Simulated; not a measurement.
# Er4S6, a composed functional +U: a self-consistent calculation at fixed positions

Program: an electronic-structure code (development build), plane waves with its own PAW datasets. The cell is a known structure type with other elements put in, at an estimated volume. It was generated, and needn't be a real material.

## Input

Lengths are in Å, energies in eV and positions fractional. Keys for the starting density, mixing and convergence are left out.

```yaml
crystal:
  lattice:
    - [6.726933, 0.0, 0.0]
    - [-3.363466, 1.941895, 6.041786]
    - [-3.363466, -5.825695, 0.0]
  atoms:
    - { symbol: Er, position: [0.70014, 0.05021, 0.35007], spin: 3.0 }
    - { symbol: Er, position: [0.29986, 0.44979, 0.14993], spin: 3.0 }
    - { symbol: Er, position: [0.29986, 0.94979, 0.64993], spin: 3.0 }
    - { symbol: Er, position: [0.70014, 0.55021, 0.85007], spin: 3.0 }
    - { symbol: S, position: [0.8026, 0.75, 0.25] }
    - { symbol: S, position: [0.1974, 0.75, 0.9474] }
    - { symbol: S, position: [0.5, 0.75, 0.5526] }
    - { symbol: S, position: [0.1974, 0.25, 0.75] }
    - { symbol: S, position: [0.8026, 0.25, 0.0526] }
    - { symbol: S, position: [0.5, 0.25, 0.4474] }
kpoints:
  mp_grid: { grid: [4, 3, 3], shift: [0.5, 0.0, 0.5] }
magnetization:
  spin_polarized: true
scf:
  occupations: { method: fermi_dirac }
  lower_state_search: full
hamiltonian:
  pseudopotentials: { kind: paw }
  xc: { exchange: rpw86, correlation: pbe }
  hubbard:
    projectors: all-electron-ortho-atomic
    sites: [{ species: Er, l: f, u_eff: 7.01 }]
basis:
  ecutwfc: 420
```

## Result

- Free energy: -54134.8914 eV per cell, -5413.4891 eV per atom (its zero depends on the PAW datasets)
- Energy extrapolated to zero smearing: -54134.8914 eV per cell
- Valence electrons: 124
- k-points at the start of the run: 18 (the crystal's symmetry wasn't imposed)
- Spin: collinear
- Total spin moment of the cell: about 0.0 μB

Electrons near each atom are the smooth valence density's integral over a sphere (radii in Å: Er 1.40, S 1.32). The spheres may overlap, only waves up to 11 Å⁻¹ are summed, and the values aren't ionic charges. The spin moments are the program's own, from other spheres that don't overlap.

| Atom | Electrons | Spin moment, μB |
|---|---|---|
| Er 1 | 19.83 | -2.99 |
| Er 2 | 19.83 | 2.99 |
| Er 3 | 19.83 | 2.99 |
| Er 4 | 19.83 | -2.99 |
| S 5 | 5.51 | 0.00 |
| S 6 | 5.51 | 0.00 |
| S 7 | 5.51 | 0.00 |
| S 8 | 5.51 | 0.00 |
| S 9 | 5.51 | 0.00 |
| S 10 | 5.51 | 0.00 |

Long-wave Fourier components of the smooth valence density, as the integral over the cell of the density times exp(-iG·r), in electrons:

| h k l | d, Å | Re | Im |
|---|---|---|---|
| 1 0 0 | 4.901 | -25.5 | 0.00 |
| 1 -1 -1 | 4.901 | -25.5 | 0.00 |
| 0 1 -1 | 4.901 | -25.5 | 0.00 |
| 0 1 1 | 3.577 | -48.8 | 0.00 |
| 1 1 -1 | 3.577 | -48.8 | 0.00 |
| 1 -2 0 | 3.577 | -48.8 | 0.00 |
| 1 -1 1 | 3.364 | 52.1 | 0.00 |
| 2 -1 -1 | 3.364 | 52.1 | 0.00 |
| 1 0 -2 | 3.364 | 52.1 | 0.00 |
| 0 2 0 | 3.021 | 30.1 | 0.00 |
| 1 0 1 | 2.939 | 13.2 | 0.00 |
| 1 -1 -2 | 2.939 | -13.2 | 0.00 |
| 2 0 -1 | 2.939 | -13.2 | 0.00 |
| 2 -2 -1 | 2.939 | 13.2 | 0.00 |

This state isn't known to be the ground state. An open f shell has many self-consistent states, and a run often ends in a higher one.
